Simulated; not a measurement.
# NaPb3, PBE: a self-consistent calculation at fixed positions

Program: an electronic-structure code (development build), plane waves with its own PAW datasets. The cell matches entry 1539524 of the Crystallography Open Database, at 1.035 times its volume per atom.

## Input

Lengths are in Å, energies in eV and positions fractional. Keys for the starting density, mixing and convergence are left out.

```yaml
crystal:
  lattice:
    - [4.940952, 0.0, 0.0]
    - [0.0, 4.940952, 0.0]
    - [0.0, 0.0, 4.940952]
  atoms:
    - { symbol: Na, position: [0.0, 0.0, 0.0] }
    - { symbol: Pb, position: [0.0, 0.5, 0.5] }
    - { symbol: Pb, position: [0.5, 0.0, 0.5] }
    - { symbol: Pb, position: [0.5, 0.5, 0.0] }
kpoints:
  mp_grid: { grid: [4, 4, 4], shift: [0.0, 0.0, 0.0] }
magnetization:
  spin_polarized: false
scf:
  occupations: { method: fermi_dirac, width: 0.0437 }
  lower_state_search: "off"
hamiltonian:
  pseudopotentials: { kind: paw }
  xc: pbe
basis:
  ecutwfc: 420
```

## Result

- Free energy: -37206.1277 eV per cell, -9301.5319 eV per atom (its zero depends on the PAW datasets)
- Energy extrapolated to zero smearing: -37206.1216 eV per cell
- Valence electrons: 51
- k-points at the start of the run: 10
- Spin: not polarised

Electrons near each atom are the smooth valence density's integral over a sphere (radii in Å: Na 1.40, Pb 1.40). The spheres may overlap, only waves up to 11 Å⁻¹ are summed, and the values aren't ionic charges.

| Atom | Electrons |
|---|---|
| Na 1 | 8.25 |
| Pb 2 | 11.97 |
| Pb 3 | 11.97 |
| Pb 4 | 11.97 |

Long-wave Fourier components of the smooth valence density, as its integral over the cell times exp(-iG·r), in electrons:

| h k l | d, Å | Re | Im |
|---|---|---|---|
| 0 0 1 | 4.941 | -3.06 | 0.00 |
| 0 1 0 | 4.941 | -3.06 | 0.00 |
| 1 0 0 | 4.941 | -3.06 | 0.00 |
| 0 1 1 | 3.494 | -1.58 | 0.00 |
| 0 1 -1 | 3.494 | -1.58 | 0.00 |
| 1 0 1 | 3.494 | -1.58 | 0.00 |
| 1 0 -1 | 3.494 | -1.58 | 0.00 |
| 1 1 0 | 3.494 | -1.58 | 0.00 |
| 1 -1 0 | 3.494 | -1.58 | 0.00 |
| 1 1 1 | 2.853 | 27.6 | 0.00 |
| 1 1 -1 | 2.853 | 27.6 | 0.00 |
| 1 -1 1 | 2.853 | 27.6 | 0.00 |
| 1 -1 -1 | 2.853 | 27.6 | 0.00 |
| 0 0 2 | 2.470 | 23.8 | 0.00 |

This state isn't known to be the ground state.
